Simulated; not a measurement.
# Nd3Ag3Ge3, a composed functional: a self-consistent calculation at fixed positions

Program: an electronic-structure code (development build), plane waves with its own PAW datasets. The cell is a known structure type with other elements put in, at an estimated volume. It was generated, and needn't be a real material.

## Input

Lengths are in Å, energies in eV and positions fractional. Keys for the starting density, mixing and convergence are left out.

```yaml
crystal:
  lattice:
    - [7.24131744, 0.0, 0.0]
    - [-3.62065872, 6.27116614, 0.0]
    - [0.0, 0.0, 4.27895966]
  atoms:
    - { symbol: Nd, position: [0.41674, 0.0, 0.0] }
    - { symbol: Nd, position: [0.58326, 0.58326, 0.0] }
    - { symbol: Nd, position: [0.0, 0.41674, 0.0] }
    - { symbol: Ag, position: [0.75131, 0.0, 0.5] }
    - { symbol: Ag, position: [0.24869, 0.24869, 0.5] }
    - { symbol: Ag, position: [0.0, 0.75131, 0.5] }
    - { symbol: Ge, position: [0.6667, 0.3333, 0.5] }
    - { symbol: Ge, position: [0.3333, 0.6667, 0.5] }
    - { symbol: Ge, position: [0.0, 0.0, 0.0] }
kpoints:
  mp_grid: { grid: [3, 3, 4], shift: [0.0, 0.0, 0.5] }
magnetization:
  spin_polarized: false
scf:
  occupations: { method: fermi_dirac }
  lower_state_search: "off"
hamiltonian:
  pseudopotentials: { kind: paw }
  xc:
    exchange: { pbe: { weight: 1.0, kappa: 0.889, mu: 0.1546 } }
    correlation: pbesol
basis:
  ecutwfc: 420
```

## Result

- Free energy: -57272.9022 eV per cell, -6363.6558 eV per atom (its zero depends on the PAW datasets)
- Energy extrapolated to zero smearing: -57271.9605 eV per cell
- Valence electrons: 141
- k-points at the start of the run: 8
- Spin: not polarised

Electrons near each atom are the smooth valence density's integral over a sphere (radii in Å: Nd 1.40, Ag 1.40, Ge 1.40). The spheres may overlap, only waves up to 11 Å⁻¹ are summed, and the values aren't ionic charges.

| Atom | Electrons |
|---|---|
| Nd 1 | 11.55 |
| Nd 2 | 11.55 |
| Nd 3 | 11.55 |
| Ag 4 | 18.07 |
| Ag 5 | 18.07 |
| Ag 6 | 18.07 |
| Ge 7 | 13.10 |
| Ge 8 | 13.10 |
| Ge 9 | 12.99 |

Long-wave Fourier components of the smooth valence density, as the integral over the cell of the density times exp(-iG·r), in electrons:

| h k l | d, Å | Re | Im |
|---|---|---|---|
| 0 1 0 | 6.271 | 9.02 | 0.00 |
| 1 0 0 | 6.271 | 9.02 | 0.00 |
| 1 -1 0 | 6.271 | 9.01 | 0.00 |
| 0 0 1 | 4.279 | -29.7 | 0.00 |
| 1 1 0 | 3.621 | 8.33 | 13.2 |
| 1 -2 0 | 3.621 | 8.33 | 13.2 |
| 2 -1 0 | 3.621 | 8.33 | -13.2 |
| 0 1 1 | 3.535 | 1.17 | 0.00 |
| 0 1 -1 | 3.535 | 1.17 | 0.00 |
| 1 0 1 | 3.535 | 1.17 | 0.00 |
| 1 0 -1 | 3.535 | 1.17 | 0.00 |
| 1 -1 1 | 3.535 | 1.18 | 0.00 |
| 1 -1 -1 | 3.535 | 1.18 | 0.00 |
| 0 2 0 | 3.136 | 0.65 | 0.00 |

This state isn't known to be the ground state. Spin polarisation was switched off, and a magnetic state may lie much lower.
